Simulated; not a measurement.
# YFe3, r2SCAN: a self-consistent calculation at fixed positions

Program: an electronic-structure code (development build), plane waves with its own PAW datasets. The system is an isolated atom, molecule or cluster in a periodic box.

## Input

Lengths are in Å, energies in eV and positions fractional. Keys for the starting density, mixing and convergence are left out.

```yaml
crystal:
  lattice:
    - [13.322601, 0.0, 0.0]
    - [0.0, 15.002317, 0.0]
    - [0.0, 0.0, 10.89275]
  atoms:
    - { symbol: "Y", position: [0.551268206, 0.493372737, 0.519721369] }
    - { symbol: Fe, position: [0.635185475, 0.323968515, 0.484983419], spin: 4 }
    - { symbol: Fe, position: [0.364814525, 0.577548257, 0.44619391], spin: 4 }
    - { symbol: Fe, position: [0.473810677, 0.676031485, 0.55380609], spin: 4 }
kpoints:
  mp_grid: { grid: [1, 1, 1], shift: [0.0, 0.0, 0.0] }
magnetization:
  spin_polarized: true
scf:
  occupations: { method: fermi_dirac }
hamiltonian:
  pseudopotentials: { kind: paw }
  xc: r2scan
total_charge: 1
basis:
  ecutwfc: 500
```

## Result

- Free energy: -17301.5034 eV per cell, -4325.3759 eV per atom (its zero depends on the PAW datasets)
- Energy extrapolated to zero smearing: -17301.4901 eV per cell
- Valence electrons: 58
- k-points at the start of the run: 1
- Spin: collinear
- Total spin moment of the cell: about 10.0 μB

Electrons near each atom are the smooth valence density's integral over a sphere (radii in Å: Y 1.40, Fe 1.40). The spheres may overlap, only waves up to 11 Å⁻¹ are summed, and the values aren't ionic charges. The spin moments are the program's own, from other spheres that don't overlap.

| Atom | Electrons | Spin moment, μB |
|---|---|---|
| Y 1 | 8.72 | -0.38 |
| Fe 2 | 14.86 | 3.38 |
| Fe 3 | 15.00 | 3.26 |
| Fe 4 | 14.99 | 3.24 |

Long-wave Fourier components of the smooth valence density, as its integral over the cell times exp(-iG·r), in electrons:

| h k l | d, Å | Re | Im |
|---|---|---|---|
| 0 1 0 | 15.002 | -38.0 | 6.85 |
| 1 0 0 | 13.323 | -45.4 | 0.57 |
| 0 0 1 | 10.893 | -54.1 | -0.27 |
| 1 1 0 | 9.962 | 47.5 | -5.73 |
| 1 -1 0 | 9.962 | 11.6 | 11.9 |
| 0 1 1 | 8.814 | 32.0 | -3.91 |
| 0 1 -1 | 8.814 | 38.7 | -7.28 |
| 1 0 1 | 8.433 | 40.1 | -2.87 |
| 1 0 -1 | 8.433 | 44.6 | 0.57 |
| 0 2 0 | 7.501 | -0.20 | -11.5 |
| 1 1 1 | 7.351 | -38.2 | 3.12 |
| 1 1 -1 | 7.351 | -50.9 | 7.12 |
| 1 -1 1 | 7.351 | -11.4 | -8.30 |
| 1 -1 -1 | 7.351 | -9.72 | -11.9 |

A later search on this cell and these settings reached a state 8.8 meV per atom lower, so the state above isn't the ground state.
